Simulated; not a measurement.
# Os4La2, PBE: a self-consistent calculation at fixed positions

Program: an electronic-structure code (development build), plane waves with its own PAW datasets. The cell is a known structure type with other elements put in, at an estimated volume. It was generated, and needn't be a real material.

## Input

Lengths are in Å, energies in eV and positions fractional. Keys for the starting density, mixing and convergence are left out.

```yaml
crystal:
  lattice:
    - [0.0, 3.931044, 3.931044]
    - [3.931044, 0.0, 3.931044]
    - [3.931044, 3.931044, 0.0]
  atoms:
    - { symbol: Os, position: [0.625, 0.625, 0.625] }
    - { symbol: Os, position: [0.125, 0.625, 0.625] }
    - { symbol: Os, position: [0.625, 0.625, 0.125] }
    - { symbol: Os, position: [0.625, 0.125, 0.625] }
    - { symbol: La, position: [0.0, 0.0, 0.0] }
    - { symbol: La, position: [0.25, 0.25, 0.25] }
kpoints:
  mp_grid: { grid: [4, 4, 4], shift: [0.0, 0.0, 0.0] }
magnetization:
  spin_polarized: false
scf:
  occupations: { method: gaussian, width: 0.1177 }
  lower_state_search: "off"
hamiltonian:
  pseudopotentials: { kind: paw }
  xc: pbe
basis:
  ecutwfc: 420
```

## Result

- Free energy: -58038.3714 eV per cell, -9673.0619 eV per atom (its zero depends on the PAW datasets)
- Energy extrapolated to zero smearing: -58038.3441 eV per cell
- Valence electrons: 86
- k-points at the start of the run: 8
- Spin: not polarised

Electrons near each atom are the smooth valence density's integral over a sphere (radii in Å: Os 1.40, La 1.40). The spheres may overlap, only waves up to 11 Å⁻¹ are summed, and the values aren't ionic charges.

| Atom | Electrons |
|---|---|
| Os 1 | 14.77 |
| Os 2 | 14.77 |
| Os 3 | 14.77 |
| Os 4 | 14.77 |
| La 5 | 8.34 |
| La 6 | 8.34 |

Long-wave Fourier components of the smooth valence density, as its integral over the cell times exp(-iG·r), in electrons:

| h k l | d, Å | Re | Im |
|---|---|---|---|
| 0 1 0 | 4.539 | -10.6 | 10.6 |
| 1 0 0 | 4.539 | -10.6 | 10.6 |
| 0 0 1 | 4.539 | -10.6 | 10.6 |
| 1 1 1 | 4.539 | -10.6 | -10.6 |
| 1 -1 0 | 2.780 | 6.79 | 0.00 |
| 0 1 -1 | 2.780 | 6.79 | 0.00 |
| 1 0 -1 | 2.780 | 6.79 | 0.00 |
| 1 2 1 | 2.780 | 6.79 | 0.00 |
| 2 1 1 | 2.780 | 6.79 | 0.00 |
| 1 1 2 | 2.780 | 6.79 | 0.00 |
| 0 2 1 | 2.370 | 12.0 | 12.0 |
| 1 1 -1 | 2.370 | 12.0 | -12.0 |
| 1 2 0 | 2.370 | 12.0 | 12.0 |
| 1 -1 1 | 2.370 | 12.0 | -12.0 |

This state isn't known to be the ground state.
